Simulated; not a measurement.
# YCl6LiCs2, PBE: a self-consistent calculation at fixed positions

Program: an electronic-structure code (development build), plane waves with its own PAW datasets. The cell is a slab in vacuum. It was generated, and needn't be a real material.

## Input

Lengths are in Å, energies in eV and positions fractional. Keys for the starting density, mixing and convergence are left out.

```yaml
crystal:
  lattice:
    - [10.812752, 0.0, 0.0]
    - [0.122394, 7.525617, 0.0]
    - [0.0, 0.0, 19.14066112]
  atoms:
    - { symbol: "Y", position: [0.13672, 0.126657, 0.44572002] }
    - { symbol: Cl, position: [0.141516, 0.36297, 0.5505774] }
    - { symbol: Cl, position: [0.375423, 0.094204, 0.44595432] }
    - { symbol: Cl, position: [0.634507, 0.370111, 0.55591921] }
    - { symbol: Cl, position: [0.894056, 0.118242, 0.45039228] }
    - { symbol: Cl, position: [0.616527, 0.873554, 0.54757686] }
    - { symbol: Cl, position: [0.136705, 0.844891, 0.54168694] }
    - { symbol: Li, position: [0.600598, 0.130311, 0.4440808] }
    - { symbol: Cs, position: [0.391915, 0.657637, 0.44570292] }
    - { symbol: Cs, position: [0.878897, 0.65052, 0.45190837] }
kpoints:
  mp_grid: { grid: [2, 3, 1], shift: [0.5, 0.5, 0.0] }
magnetization:
  spin_polarized: false
scf:
  occupations: { method: gaussian, width: 0.0756 }
  lower_state_search: "off"
hamiltonian:
  pseudopotentials: { kind: paw }
  xc: pbe
efield:
  axis: 3
  dipole_correction: true
basis:
  ecutwfc: 420
```

## Result

- Free energy: -21886.1037 eV per cell, -2188.6104 eV per atom (its zero depends on the PAW datasets)
- Energy extrapolated to zero smearing: -21886.0904 eV per cell
- Valence electrons: 74
- k-points at the start of the run: 3
- Spin: not polarised

Electrons near each atom are the smooth valence density's integral over a sphere (radii in Å: Y 1.40, Cl 1.28, Li 1.40, Cs 1.40). The spheres may overlap, only waves up to 11 Å⁻¹ are summed, and the values aren't ionic charges.

| Atom | Electrons |
|---|---|
| Y 1 | 8.73 |
| Cl 2 | 6.12 |
| Cl 3 | 6.23 |
| Cl 4 | 6.08 |
| Cl 5 | 6.18 |
| Cl 6 | 6.10 |
| Cl 7 | 6.12 |
| Li 8 | 2.34 |
| Cs 9 | 6.67 |
| Cs 10 | 6.66 |

Long-wave Fourier components of the smooth valence density, as its integral over the cell times exp(-iG·r), in electrons:

| h k l | d, Å | Re | Im |
|---|---|---|---|
| 0 0 1 | 19.141 | -68.8 | -5.51 |
| 1 0 0 | 10.811 | 3.38 | -6.60 |
| 0 0 2 | 9.570 | 54.6 | 9.49 |
| 1 0 1 | 9.414 | -5.76 | 4.37 |
| 1 0 -1 | 9.414 | -0.87 | 7.83 |
| 0 1 0 | 7.526 | 9.62 | -4.15 |
| 1 0 2 | 7.166 | 7.29 | -1.74 |
| 1 0 -2 | 7.166 | -1.05 | -7.85 |
| 0 1 1 | 7.004 | -10.2 | -0.19 |
| 0 1 -1 | 7.004 | -7.90 | 7.62 |
| 0 0 3 | 6.380 | -35.4 | -11.2 |
| 1 1 0 | 6.224 | -1.05 | -8.40 |
| 1 -1 0 | 6.130 | 4.96 | -0.78 |
| 1 1 1 | 5.919 | -1.89 | 7.99 |

This state isn't known to be the ground state.
